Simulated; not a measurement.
# NaGa2Lu, r2SCANh: a self-consistent calculation at fixed positions

Program: an electronic-structure code (development build), plane waves with its own PAW datasets. The cell is a known structure type with other elements put in, at an estimated volume. It was generated, and needn't be a real material.

## Input

Lengths are in Å, energies in eV and positions fractional. Keys for the starting density, mixing and convergence are left out.

```yaml
crystal:
  lattice:
    - [3.632179, 0.0, 0.0]
    - [-1.816089, 3.145562, 0.0]
    - [0.0, -2.097038, 6.070046]
  atoms:
    - { symbol: Na, position: [0.0, 0.0, 0.0] }
    - { symbol: Ga, position: [0.234, 0.468, 0.702] }
    - { symbol: Ga, position: [0.766, 0.532, 0.298] }
    - { symbol: Lu, position: [0.5, 0.0, 0.5] }
kpoints:
  mp_grid: { grid: [4, 4, 2], shift: [0, 0, 0] }
magnetization:
  spin_polarized: false
scf:
  occupations: { method: fermi_dirac, width: 0.0332 }
hamiltonian:
  pseudopotentials: { kind: paw }
  xc: r2scanh
basis:
  ecutwfc: 500
```

## Result

The hybrid ran on the mesh above. Its free energy and density were then corrected to a 6×6×3 mesh, by adding the change that an r2SCAN run showed between the two meshes.

- Free energy: -23806.0606 eV per cell, -5951.5151 eV per atom (its zero depends on the PAW datasets)
- Valence electrons: 60
- k-points at the start of the run: 14
- Spin: not polarised

Electrons near each atom are the smooth valence density's integral over a sphere (radii in Å: Na 1.40, Ga 1.40, Lu 1.40). The spheres may overlap, only waves up to 11 Å⁻¹ are summed, and the values aren't ionic charges.

| Atom | Electrons |
|---|---|
| Na 1 | 8.52 |
| Ga 2 | 12.49 |
| Ga 3 | 12.49 |
| Lu 4 | 23.73 |

Long-wave Fourier components of the smooth valence density, as its integral over the cell times exp(-iG·r), in electrons:

| h k l | d, Å | Re | Im |
|---|---|---|---|
| 0 0 1 | 6.070 | -21.3 | 0.00 |
| 0 1 -1 | 3.100 | -8.92 | 0.00 |
| 1 -1 0 | 3.100 | -8.91 | 0.00 |
| 1 0 0 | 3.100 | -8.91 | 0.00 |
| 0 0 2 | 3.035 | 9.00 | 0.00 |
| 1 -1 1 | 2.973 | 6.07 | 0.00 |
| 0 1 0 | 2.973 | 6.08 | 0.00 |
| 1 0 -1 | 2.973 | 6.07 | 0.00 |
| 0 1 -2 | 2.588 | 37.1 | 0.00 |
| 1 0 1 | 2.588 | 37.1 | 0.00 |
| 1 -1 -1 | 2.588 | 37.1 | 0.00 |
| 0 1 1 | 2.381 | -1.08 | 0.00 |
| 1 0 -2 | 2.381 | -1.08 | 0.00 |
| 1 -1 2 | 2.381 | -1.08 | 0.00 |

This state isn't known to be the ground state.
